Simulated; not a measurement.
# NbF6Rb2, a composed functional: a self-consistent calculation at fixed positions

Program: an electronic-structure code (development build), plane waves with its own PAW datasets. The cell is disordered. It was generated, and needn't be a real material.

## Input

Lengths are in Å, energies in eV and positions fractional. Keys for the starting density, mixing and convergence are left out.

```yaml
crystal:
  lattice:
    - [6.138779, 0.545716, -0.211135]
    - [-0.302063, 5.640774, 2.640204]
    - [0.565674, -0.408307, 4.646655]
  atoms:
    - { symbol: Nb, position: [0.584245, 0.521054, 0.116998] }
    - { symbol: F, position: [0.924775, 0.319468, 0.241368] }
    - { symbol: F, position: [0.625751, 0.118963, 0.003069] }
    - { symbol: F, position: [0.704257, 0.369651, 0.712285] }
    - { symbol: F, position: [0.188601, 0.533358, 0.116101] }
    - { symbol: F, position: [0.444569, 0.905394, 0.01021] }
    - { symbol: F, position: [0.601113, 0.174464, 0.553283] }
    - { symbol: Rb, position: [0.881431, 0.844377, 0.450199] }
    - { symbol: Rb, position: [0.175659, 0.269091, 0.731724] }
kpoints:
  mp_grid: { grid: [3, 3, 4], shift: [0.0, 0.5, 0.5] }
magnetization:
  spin_polarized: false
scf:
  occupations: { method: fermi_dirac }
  lower_state_search: "off"
hamiltonian:
  pseudopotentials: { kind: paw }
  xc: { exchange: rpw86, correlation: pbe }
basis:
  ecutwfc: 420
```

## Result

- Free energy: -16085.7485 eV per cell, -1787.3054 eV per atom (its zero depends on the PAW datasets)
- Energy extrapolated to zero smearing: -16085.6162 eV per cell
- Valence electrons: 73
- k-points at the start of the run: 18
- Spin: not polarised

Electrons near each atom are the smooth valence density's integral over a sphere (radii in Å: Nb 1.40, F 0.96, Rb 1.40). The spheres may overlap, only waves up to 11 Å⁻¹ are summed, and the values aren't ionic charges.

| Atom | Electrons |
|---|---|
| Nb 1 | 10.66 |
| F 2 | 6.64 |
| F 3 | 6.62 |
| F 4 | 6.62 |
| F 5 | 6.62 |
| F 6 | 6.59 |
| F 7 | 6.64 |
| Rb 8 | 7.45 |
| Rb 9 | 7.47 |

Long-wave Fourier components of the smooth valence density, as its integral over the cell times exp(-iG·r), in electrons:

| h k l | d, Å | Re | Im |
|---|---|---|---|
| 1 0 0 | 6.147 | -10.3 | 13.4 |
| 0 1 0 | 5.876 | -7.71 | -16.1 |
| 0 0 1 | 4.415 | 10.5 | -5.01 |
| 0 1 1 | 4.283 | 3.27 | 10.6 |
| 1 -1 0 | 4.268 | -11.0 | 1.23 |
| 1 1 0 | 4.228 | 2.24 | 2.80 |
| 1 0 1 | 3.724 | -11.2 | -10.3 |
| 1 1 1 | 3.632 | -2.02 | -10.7 |
| 1 0 -1 | 3.462 | -11.8 | -2.41 |
| 1 -1 -1 | 3.408 | -16.0 | 7.05 |
| 2 0 0 | 3.074 | 1.49 | -14.6 |
| 0 1 -1 | 3.071 | -11.7 | -2.60 |
| 0 2 1 | 2.941 | 13.6 | -12.7 |
| 0 2 0 | 2.938 | 1.24 | 5.53 |

This state isn't known to be the ground state.
